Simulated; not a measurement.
# Mn3CuCo4Si4, PBE: a self-consistent calculation at fixed positions

Program: an electronic-structure code (development build), plane waves with its own PAW datasets. The cell is a crystal's, with a point defect. It was generated, and needn't be a real material.

## Input

Lengths are in Å, energies in eV and positions fractional. Keys for the starting density, mixing and convergence are left out.

```yaml
crystal:
  lattice:
    - [5.72998, -0.08304, 0.030788]
    - [-0.052289, 3.707493, 0.042573]
    - [0.036037, 0.079137, 6.588271]
  atoms:
    - { symbol: Mn, position: [0.971555, 0.300965, 0.162461] }
    - { symbol: Mn, position: [0.534396, 0.81763, 0.679086] }
    - { symbol: Cu, position: [0.496196, 0.231571, 0.322613] }
    - { symbol: Mn, position: [0.029096, 0.783036, 0.861984] }
    - { symbol: Co, position: [0.208393, 0.316422, 0.557876] }
    - { symbol: Co, position: [0.412592, 0.752666, 0.059624] }
    - { symbol: Co, position: [0.708243, 0.236591, 0.942701] }
    - { symbol: Co, position: [0.784174, 0.767112, 0.422117] }
    - { symbol: Si, position: [0.79181, 0.324373, 0.639544] }
    - { symbol: Si, position: [0.746693, 0.775923, 0.118732] }
    - { symbol: Si, position: [0.286335, 0.272314, 0.831757] }
    - { symbol: Si, position: [0.224753, 0.718606, 0.394193] }
kpoints:
  mp_grid: { grid: [3, 5, 3], shift: [0.0, 0.0, 0.5] }
magnetization:
  spin_polarized: false
scf:
  occupations: { method: fermi_dirac }
  lower_state_search: "off"
hamiltonian:
  pseudopotentials: { kind: paw }
  xc: pbe
basis:
  ecutwfc: 420
```

## Result

- Free energy: -41365.8857 eV per cell, -3447.1571 eV per atom (its zero depends on the PAW datasets)
- Energy extrapolated to zero smearing: -41365.6053 eV per cell
- Valence electrons: 148
- k-points at the start of the run: 23
- Spin: not polarised

Electrons near each atom are the smooth valence density's integral over a sphere (radii in Å: Mn 1.40, Cu 1.40, Co 1.39, Si 1.40). The spheres may overlap, only waves up to 11 Å⁻¹ are summed, and the values aren't ionic charges.

| Atom | Electrons |
|---|---|
| Mn 1 | 14.98 |
| Mn 2 | 14.98 |
| Cu 3 | 18.94 |
| Mn 4 | 14.84 |
| Co 5 | 17.85 |
| Co 6 | 17.27 |
| Co 7 | 17.79 |
| Co 8 | 17.47 |
| Si 9 | 4.15 |
| Si 10 | 5.33 |
| Si 11 | 4.54 |
| Si 12 | 4.54 |

Long-wave Fourier components of the smooth valence density, as its integral over the cell times exp(-iG·r), in electrons:

| h k l | d, Å | Re | Im |
|---|---|---|---|
| 0 0 1 | 6.587 | 2.50 | -5.78 |
| 1 0 0 | 5.728 | -13.7 | 9.49 |
| 1 0 1 | 4.347 | 9.83 | 12.1 |
| 1 0 -1 | 4.298 | -0.74 | 0.69 |
| 0 1 0 | 3.706 | 1.48 | -3.37 |
| 0 0 2 | 3.293 | 13.5 | 6.01 |
| 0 1 1 | 3.263 | -13.0 | 7.94 |
| 0 1 -1 | 3.197 | 18.3 | -0.68 |
| 1 -1 0 | 3.153 | -5.11 | 9.78 |
| 1 1 0 | 3.071 | -12.6 | 5.07 |
| 1 0 2 | 2.869 | -18.5 | 2.80 |
| 2 0 0 | 2.864 | 11.7 | 0.71 |
| 1 -1 -1 | 2.860 | -30.8 | 2.37 |
| 1 0 -2 | 2.841 | 23.9 | -1.76 |

This state isn't known to be the ground state.
